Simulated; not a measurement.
# Ti2C2N6, r2SCAN: a self-consistent calculation at fixed positions

Program: an electronic-structure code (development build), plane waves with its own PAW datasets. The cell is a known structure type with other elements put in, at an estimated volume. It was generated, and needn't be a real material.

## Input

Lengths are in Å, energies in eV and positions fractional. Keys for the starting density, mixing and convergence are left out.

```yaml
crystal:
  lattice:
    - [2.2754812, 3.94124561, 0.0]
    - [-2.2754812, 3.94124561, 0.0]
    - [-2.2754812, 1.31374553, 4.4394546]
  atoms:
    - { symbol: Ti, position: [0.0, 0.0, 0.0] }
    - { symbol: Ti, position: [0.5, 0.0, 0.5] }
    - { symbol: C, position: [0.25, 0.5, 0.75] }
    - { symbol: C, position: [0.75, 0.5, 0.25] }
    - { symbol: "N", position: [0.5384, 0.2116, 0.75] }
    - { symbol: "N", position: [0.25, 0.7884, 0.75] }
    - { symbol: "N", position: [0.9616, 0.5, 0.75] }
    - { symbol: "N", position: [0.4616, 0.7884, 0.25] }
    - { symbol: "N", position: [0.75, 0.2116, 0.25] }
    - { symbol: "N", position: [0.0384, 0.5, 0.25] }
kpoints:
  mp_grid: { grid: [5, 5, 4], shift: [0.0, 0.0, 0.5] }
magnetization:
  spin_polarized: false
scf:
  occupations: { method: fermi_dirac }
  lower_state_search: "off"
hamiltonian:
  pseudopotentials: { kind: paw }
  xc: r2scan
total_charge: -2
basis:
  ecutwfc: 500
```

## Result

- Free energy: -7798.4847 eV per cell, -779.8485 eV per atom (its zero depends on the PAW datasets)
- Energy extrapolated to zero smearing: -7798.4833 eV per cell
- Valence electrons: 64
- k-points at the start of the run: 30
- Spin: not polarised

Electrons near each atom are the smooth valence density's integral over a sphere (radii in Å: Ti 1.40, C 1.06, N 1.02). The spheres may overlap, only waves up to 11 Å⁻¹ are summed, and the values aren't ionic charges.

| Atom | Electrons |
|---|---|
| Ti 1 | 12.41 |
| Ti 2 | 12.41 |
| C 3 | 5.71 |
| C 4 | 5.71 |
| N 5 | 5.57 |
| N 6 | 5.57 |
| N 7 | 5.57 |
| N 8 | 5.57 |
| N 9 | 5.57 |
| N 10 | 5.57 |

Long-wave Fourier components of the smooth valence density, as its integral over the cell times exp(-iG·r), in electrons:

| h k l | d, Å | Re | Im |
|---|---|---|---|
| 1 1 1 | 3.392 | 7.14 | 0.00 |
| 1 0 -1 | 3.392 | 7.14 | 0.00 |
| 0 1 0 | 3.392 | 7.14 | 0.00 |
| 1 0 1 | 2.543 | 19.1 | 0.00 |
| 1 1 -1 | 2.543 | 19.1 | 0.00 |
| 0 1 2 | 2.543 | 19.1 | 0.00 |
| 2 1 0 | 2.276 | 6.97 | 0.00 |
| 1 2 1 | 2.276 | 6.97 | 0.00 |
| 1 -1 -1 | 2.276 | 6.97 | 0.00 |
| 0 0 2 | 2.220 | -7.51 | 0.00 |
| 1 2 0 | 2.025 | 10.9 | 0.00 |
| 1 2 2 | 2.025 | -10.9 | 0.00 |
| 2 1 1 | 2.025 | 10.9 | 0.00 |
| 2 1 -1 | 2.025 | -10.9 | 0.00 |

This state isn't known to be the ground state.
